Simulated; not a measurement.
# Ce4Pt4S4, PBE: a self-consistent calculation at fixed positions

Program: an electronic-structure code (development build), plane waves with its own PAW datasets. The cell is a known structure type with other elements put in, then strained and with its atoms displaced. It was generated, and needn't be a real material.

## Input

Lengths are in Å, energies in eV and positions fractional. Keys for the starting density, mixing and convergence are left out.

```yaml
crystal:
  lattice:
    - [6.326064, -0.003021, 0.081304]
    - [-0.00305, 6.478793, -0.004087]
    - [0.080993, -0.004033, 6.558064]
  atoms:
    - { symbol: Ce, position: [0.38163, 0.137202, 0.622967] }
    - { symbol: Ce, position: [0.621577, 0.883475, 0.151274] }
    - { symbol: Ce, position: [0.117144, 0.118635, 0.108776] }
    - { symbol: Ce, position: [0.887053, 0.869276, 0.59945] }
    - { symbol: Pt, position: [0.017566, 0.729734, 0.99373] }
    - { symbol: Pt, position: [0.003047, 0.246331, 0.492274] }
    - { symbol: Pt, position: [0.502528, 0.737012, 0.509833] }
    - { symbol: Pt, position: [0.50242, 0.266506, 0.001727] }
    - { symbol: S, position: [0.636255, 0.354198, 0.376993] }
    - { symbol: S, position: [0.377866, 0.63679, 0.899877] }
    - { symbol: S, position: [0.883469, 0.391351, 0.890833] }
    - { symbol: S, position: [0.122105, 0.634048, 0.364321] }
kpoints:
  mp_grid: { grid: [3, 3, 3], shift: [0.5, 0.5, 0.0] }
magnetization:
  spin_polarized: false
scf:
  occupations: { method: fermi_dirac }
  lower_state_search: "off"
hamiltonian:
  pseudopotentials: { kind: paw }
  xc: pbe
basis:
  ecutwfc: 420
```

## Result

- Free energy: -80011.0118 eV per cell, -6667.5843 eV per atom (its zero depends on the PAW datasets)
- Energy extrapolated to zero smearing: -80010.7182 eV per cell
- Valence electrons: 144
- k-points at the start of the run: 14
- Spin: not polarised

Electrons near each atom are the smooth valence density's integral over a sphere (radii in Å: Ce 1.40, Pt 1.40, S 1.32). The spheres may overlap, only waves up to 11 Å⁻¹ are summed, and the values aren't ionic charges.

| Atom | Electrons |
|---|---|
| Ce 1 | 9.56 |
| Ce 2 | 9.53 |
| Ce 3 | 9.57 |
| Ce 4 | 9.60 |
| Pt 5 | 17.15 |
| Pt 6 | 17.15 |
| Pt 7 | 17.12 |
| Pt 8 | 17.09 |
| S 9 | 5.32 |
| S 10 | 5.32 |
| S 11 | 5.31 |
| S 12 | 5.31 |

Long-wave Fourier components of the smooth valence density, as its integral over the cell times exp(-iG·r), in electrons:

| h k l | d, Å | Re | Im |
|---|---|---|---|
| 0 0 1 | 6.556 | -0.55 | -2.04 |
| 0 1 0 | 6.479 | 8.45 | -0.05 |
| 1 0 0 | 6.325 | 0.76 | -1.43 |
| 0 1 -1 | 4.611 | -2.91 | 0.97 |
| 1 0 1 | 4.610 | 2.08 | -3.76 |
| 0 1 1 | 4.606 | -4.50 | -2.22 |
| 1 -1 0 | 4.528 | 5.40 | -0.91 |
| 1 1 0 | 4.524 | -3.97 | 1.01 |
| 1 0 -1 | 4.496 | -1.36 | -2.43 |
| 1 -1 1 | 3.759 | 1.16 | -36.1 |
| 1 1 1 | 3.754 | -1.69 | 35.4 |
| 1 1 -1 | 3.694 | 4.14 | 35.8 |
| 1 -1 -1 | 3.693 | -9.83 | -37.6 |
| 0 0 2 | 3.278 | 49.4 | -8.05 |

This state isn't known to be the ground state.
